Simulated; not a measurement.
# O2Na5SPt, a composed functional: a self-consistent calculation at fixed positions

Program: an electronic-structure code (development build), plane waves with its own PAW datasets. The cell is a known structure type with other elements put in, at an estimated volume. It was generated, and needn't be a real material.

## Input

Lengths are in Å, energies in eV and positions fractional. Keys for the starting density, mixing and convergence are left out.

```yaml
crystal:
  lattice:
    - [4.572435, 0.0, 0.0]
    - [0.0, 4.572435, 0.0]
    - [0.0, 0.0, 8.124592]
  atoms:
    - { symbol: O, position: [0.0, 0.0, 0.2191] }
    - { symbol: O, position: [0.0, 0.0, 0.7809] }
    - { symbol: Na, position: [0.0, 0.5, 0.2575] }
    - { symbol: Na, position: [0.5, 0.0, 0.2575] }
    - { symbol: Na, position: [0.0, 0.5, 0.7425] }
    - { symbol: Na, position: [0.5, 0.0, 0.7425] }
    - { symbol: S, position: [0.5, 0.5, 0.5] }
    - { symbol: Na, position: [0.0, 0.0, 0.5] }
    - { symbol: Pt, position: [0.0, 0.0, 0.0] }
kpoints:
  mp_grid: { grid: [2, 2, 1], shift: [0, 0, 0] }
magnetization:
  spin_polarized: false
scf:
  occupations: { method: methfessel_paxton, width: 0.1544 }
hamiltonian:
  pseudopotentials: { kind: paw }
  xc:
    exchange: pbe
    correlation: pbe
    exx: { coeff: 0.312, omega: 0.168 }
basis:
  ecutwfc: 420
```

## Result

The hybrid ran on the mesh above. Its free energy and density were then corrected to a 4×4×3 mesh, by adding the change that a PBE run showed between the two meshes.

- Free energy: -21998.6860 eV per cell, -2444.2984 eV per atom (its zero depends on the PAW datasets)
- Valence electrons: 81
- k-points at the start of the run: 3
- Spin: not polarised

Electrons near each atom are the smooth valence density's integral over a sphere (radii in Å: O 0.95, Na 1.40, S 1.32, Pt 1.40). The spheres may overlap, only waves up to 11 Å⁻¹ are summed, and the values aren't ionic charges.

| Atom | Electrons |
|---|---|
| O 1 | 5.85 |
| O 2 | 5.85 |
| Na 3 | 8.37 |
| Na 4 | 8.37 |
| Na 5 | 8.37 |
| Na 6 | 8.37 |
| S 7 | 5.28 |
| Na 8 | 8.36 |
| Pt 9 | 17.90 |

Long-wave Fourier components of the smooth valence density, as its integral over the cell times exp(-iG·r), in electrons:

| h k l | d, Å | Re | Im |
|---|---|---|---|
| 0 0 1 | 8.125 | 3.41 | 0.00 |
| 0 1 0 | 4.572 | 28.5 | 0.00 |
| 1 0 0 | 4.572 | 28.5 | 0.00 |
| 0 0 2 | 4.062 | -14.2 | 0.00 |
| 0 1 1 | 3.985 | 12.0 | 0.00 |
| 0 1 -1 | 3.985 | 12.0 | 0.00 |
| 1 0 1 | 3.985 | 12.0 | 0.00 |
| 1 0 -1 | 3.985 | 12.0 | 0.00 |
| 1 1 0 | 3.233 | 3.44 | 0.00 |
| 1 -1 0 | 3.233 | 3.44 | 0.00 |
| 0 1 2 | 3.037 | 6.33 | 0.00 |
| 0 1 -2 | 3.037 | 6.33 | 0.00 |
| 1 0 2 | 3.037 | 6.33 | 0.00 |
| 1 0 -2 | 3.037 | 6.33 | 0.00 |

This state isn't known to be the ground state.
